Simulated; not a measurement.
# SnH6K2O6, PBE: a self-consistent calculation at fixed positions

Program: an electronic-structure code (development build), plane waves with its own PAW datasets. The cell is a slab in vacuum. It was generated, and needn't be a real material.

## Input

Lengths are in Å, energies in eV and positions fractional. Keys for the starting density, mixing and convergence are left out.

```yaml
crystal:
  lattice:
    - [5.621384, 0.0, 0.0]
    - [1.853651, -5.299518, 0.0]
    - [0.0, 0.0, 21.21218314]
  atoms:
    - { symbol: Sn, position: [0.253983, 0.222902, 0.59928689] }
    - { symbol: H, position: [0.834235, 0.394763, 0.41608279] }
    - { symbol: H, position: [0.552654, 0.411212, 0.55127653] }
    - { symbol: H, position: [0.308454, 0.867349, 0.44582237] }
    - { symbol: H, position: [0.392062, 0.813134, 0.54061968] }
    - { symbol: H, position: [0.672559, 0.787067, 0.40587634] }
    - { symbol: H, position: [0.913935, 0.342282, 0.51346872] }
    - { symbol: K, position: [0.340959, 0.336892, 0.42553571] }
    - { symbol: K, position: [0.886615, 0.868294, 0.53047791] }
    - { symbol: O, position: [0.856313, 0.227972, 0.42939216] }
    - { symbol: O, position: [0.376681, 0.473878, 0.55097808] }
    - { symbol: O, position: [0.317101, 0.822698, 0.40071312] }
    - { symbol: O, position: [0.372106, 0.973584, 0.52821812] }
    - { symbol: O, position: [0.857523, 0.731908, 0.40606881] }
    - { symbol: O, position: [0.919234, 0.376624, 0.5559239] }
kpoints:
  mp_grid: { grid: [4, 4, 1], shift: [0.0, 0.0, 0.0] }
magnetization:
  spin_polarized: false
scf:
  occupations: { method: fermi_dirac, width: 0.0903 }
  lower_state_search: "off"
hamiltonian:
  pseudopotentials: { kind: paw }
  xc: pbe
efield:
  axis: 3
  dipole_correction: true
basis:
  ecutwfc: 420
```

## Result

- Free energy: -12597.4837 eV per cell, -839.8322 eV per atom (its zero depends on the PAW datasets)
- Energy extrapolated to zero smearing: -12597.3501 eV per cell
- Valence electrons: 74
- k-points at the start of the run: 10
- Spin: not polarised

Electrons near each atom are the smooth valence density's integral over a sphere (radii in Å: Sn 1.40, H 0.66, K 1.40, O 0.95). The spheres may overlap, only waves up to 11 Å⁻¹ are summed, and the values aren't ionic charges.

| Atom | Electrons |
|---|---|
| Sn 1 | 12.55 |
| H 2 | 1.12 |
| H 3 | 1.15 |
| H 4 | 1.03 |
| H 5 | 1.23 |
| H 6 | 1.02 |
| H 7 | 1.18 |
| K 8 | 7.84 |
| K 9 | 7.85 |
| O 10 | 5.67 |
| O 11 | 5.89 |
| O 12 | 5.59 |
| O 13 | 5.93 |
| O 14 | 5.60 |
| O 15 | 5.92 |

Long-wave Fourier components of the smooth valence density, as its integral over the cell times exp(-iG·r), in electrons:

| h k l | d, Å | Re | Im |
|---|---|---|---|
| 0 0 1 | 21.212 | -65.6 | 0.55 |
| 0 0 2 | 10.606 | 43.6 | -1.46 |
| 0 0 3 | 7.071 | -16.0 | 3.26 |
| 1 0 0 | 5.306 | 2.07 | -13.5 |
| 0 0 4 | 5.303 | -8.19 | -6.36 |
| 0 1 0 | 5.300 | 1.01 | -10.4 |
| 1 0 1 | 5.148 | 3.88 | 10.8 |
| 1 0 -1 | 5.148 | -7.81 | 11.0 |
| 0 1 1 | 5.141 | 7.32 | 8.74 |
| 0 1 -1 | 5.141 | -9.23 | 8.86 |
| 1 0 2 | 4.745 | -7.58 | -4.30 |
| 1 0 -2 | 4.745 | 10.8 | -4.58 |
| 0 1 2 | 4.741 | -11.4 | -4.42 |
| 0 1 -2 | 4.741 | 13.3 | -4.84 |

This state isn't known to be the ground state.
